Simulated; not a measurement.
# CrO2H, HSE06: a self-consistent calculation at fixed positions

Program: an electronic-structure code (development build), plane waves with its own PAW datasets. The cell is strained, with displaced atoms. It was generated, and needn't be a real material.

## Input

Lengths are in Å, energies in eV and positions fractional. Keys for the starting density, mixing and convergence are left out.

```yaml
crystal:
  lattice:
    - [3.058867, -0.034843, 0.005353]
    - [-1.559608, 2.700739, -0.023442]
    - [-1.531483, 0.875986, 4.469568]
  atoms:
    - { symbol: Cr, position: [0.968495, 0.983668, 0.994601], spin: 3.0 }
    - { symbol: O, position: [0.59431, 0.369842, 0.81518] }
    - { symbol: O, position: [0.436718, 0.574722, 0.269601] }
    - { symbol: H, position: [0.495229, 0.514688, 0.457983] }
kpoints:
  mp_grid: { grid: [4, 4, 2], shift: [0, 0, 0] }
magnetization:
  spin_polarized: true
scf:
  occupations: { method: fermi_dirac }
hamiltonian:
  pseudopotentials: { kind: paw }
  xc: hse06
basis:
  ecutwfc: 420
```

## Result

The hybrid ran on the mesh above. Its free energy and density were then corrected to a 7×7×4 mesh, by adding the change that a PBE run showed between the two meshes.

- Free energy: -4528.4017 eV per cell, -1132.1004 eV per atom (its zero depends on the PAW datasets)
- Valence electrons: 27
- k-points at the start of the run: 20
- Spin: collinear
- Total spin moment of the cell: about 3.0 μB

Electrons near each atom are the smooth valence density's integral over a sphere (radii in Å: Cr 1.40, O 0.95, H 0.66). The spheres may overlap, only waves up to 11 Å⁻¹ are summed, and the values aren't ionic charges. The spin moments are the program's own, from other spheres that don't overlap.

| Atom | Electrons | Spin moment, μB |
|---|---|---|
| Cr 1 | 13.72 | 2.42 |
| O 2 | 5.81 | 0.00 |
| O 3 | 6.03 | 0.00 |
| H 4 | 1.46 | 0.00 |

Long-wave Fourier components of the smooth valence density, as the integral over the cell of the density times exp(-iG·r), in electrons:

| h k l | d, Å | Re | Im |
|---|---|---|---|
| 0 0 1 | 4.479 | 12.0 | -0.24 |
| 0 1 0 | 2.639 | 1.44 | -0.26 |
| 1 -1 -1 | 2.626 | 1.05 | 0.61 |
| 1 0 0 | 2.580 | 0.59 | 2.35 |
| 1 -1 0 | 2.501 | 11.7 | -0.07 |
| 0 1 1 | 2.478 | 12.2 | 0.82 |
| 1 0 -1 | 2.454 | 10.9 | 1.66 |
| 0 0 2 | 2.239 | 1.84 | 4.16 |
| 0 1 -1 | 2.112 | 3.13 | -1.70 |
| 1 -1 -2 | 2.086 | 3.15 | -1.11 |
| 1 0 1 | 2.067 | 3.47 | 3.12 |
| 1 -1 1 | 1.909 | 10.7 | -2.17 |
| 1 0 -2 | 1.885 | 10.8 | 3.31 |
| 0 1 2 | 1.884 | 10.7 | -0.97 |

This state isn't known to be the ground state. The atoms' spin moments are those before the correction to the finer mesh. A hybrid can settle in a wrong state on a partly filled d or f shell, so these values are doubtful.
